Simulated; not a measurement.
# Te4Au2Cl2, a composed functional: a self-consistent calculation at fixed positions

Program: an electronic-structure code (development build), plane waves with its own PAW datasets. The cell is a known structure type with other elements put in, at an estimated volume, with no exact symmetry. It was generated, and needn't be a real material.

## Input

Lengths are in Å, energies in eV and positions fractional. Keys for the starting density, mixing and convergence are left out.

```yaml
crystal:
  lattice:
    - [3.88741971, 0.00403055, 0.03318209]
    - [1.93776049, -5.79622959, 0.02966435]
    - [-0.07241501, 0.01932906, -8.65465063]
  atoms:
    - { symbol: Te, position: [0.688323, 0.759675, 0.943596] }
    - { symbol: Te, position: [0.410902, 0.209287, 0.445231] }
    - { symbol: Te, position: [0.391003, 0.199155, 0.053543] }
    - { symbol: Te, position: [0.539654, 0.800875, 0.574712] }
    - { symbol: Au, position: [0.050363, 0.819386, 0.737668] }
    - { symbol: Au, position: [0.893607, 0.185953, 0.242128] }
    - { symbol: Cl, position: [0.829111, 0.347867, 0.800045] }
    - { symbol: Cl, position: [0.214876, 0.651588, 0.276298] }
kpoints:
  mp_grid: { grid: [5, 3, 2], shift: [0.5, 0.5, 0.5] }
magnetization:
  spin_polarized: false
scf:
  occupations: { method: fermi_dirac }
  lower_state_search: "off"
hamiltonian:
  pseudopotentials: { kind: paw }
  xc: { exchange: r2scan, correlation: pbe }
basis:
  ecutwfc: 500
```

## Result

- Free energy: -56468.0045 eV per cell, -7058.5006 eV per atom (its zero depends on the PAW datasets)
- Energy extrapolated to zero smearing: -56467.9932 eV per cell
- Valence electrons: 116
- k-points at the start of the run: 15
- Spin: not polarised

Electrons near each atom are the smooth valence density's integral over a sphere (radii in Å: Te 1.40, Au 1.40, Cl 1.28). The spheres may overlap, only waves up to 11 Å⁻¹ are summed, and the values aren't ionic charges.

| Atom | Electrons |
|---|---|
| Te 1 | 14.22 |
| Te 2 | 14.19 |
| Te 3 | 14.22 |
| Te 4 | 14.42 |
| Au 5 | 18.36 |
| Au 6 | 18.11 |
| Cl 7 | 6.26 |
| Cl 8 | 6.22 |

Long-wave Fourier components of the smooth valence density, as its integral over the cell times exp(-iG·r), in electrons:

| h k l | d, Å | Re | Im |
|---|---|---|---|
| 0 0 1 | 8.654 | 1.15 | 1.63 |
| 0 1 0 | 5.798 | 19.2 | 0.18 |
| 0 1 -1 | 4.827 | 34.7 | -2.85 |
| 0 1 1 | 4.807 | -40.0 | -2.31 |
| 0 0 2 | 4.327 | -3.66 | -0.87 |
| 1 0 0 | 3.688 | -5.62 | 3.86 |
| 1 1 0 | 3.683 | -7.08 | 3.40 |
| 0 1 -2 | 3.475 | -2.26 | 4.15 |
| 0 1 2 | 3.460 | 3.67 | -8.16 |
| 1 0 -1 | 3.411 | 9.72 | 5.35 |
| 1 1 -1 | 3.410 | -5.48 | 4.57 |
| 1 0 1 | 3.375 | 2.10 | 10.8 |
| 1 1 1 | 3.368 | -5.08 | -3.44 |
| 0 2 0 | 2.899 | -48.9 | -2.82 |

This state isn't known to be the ground state.
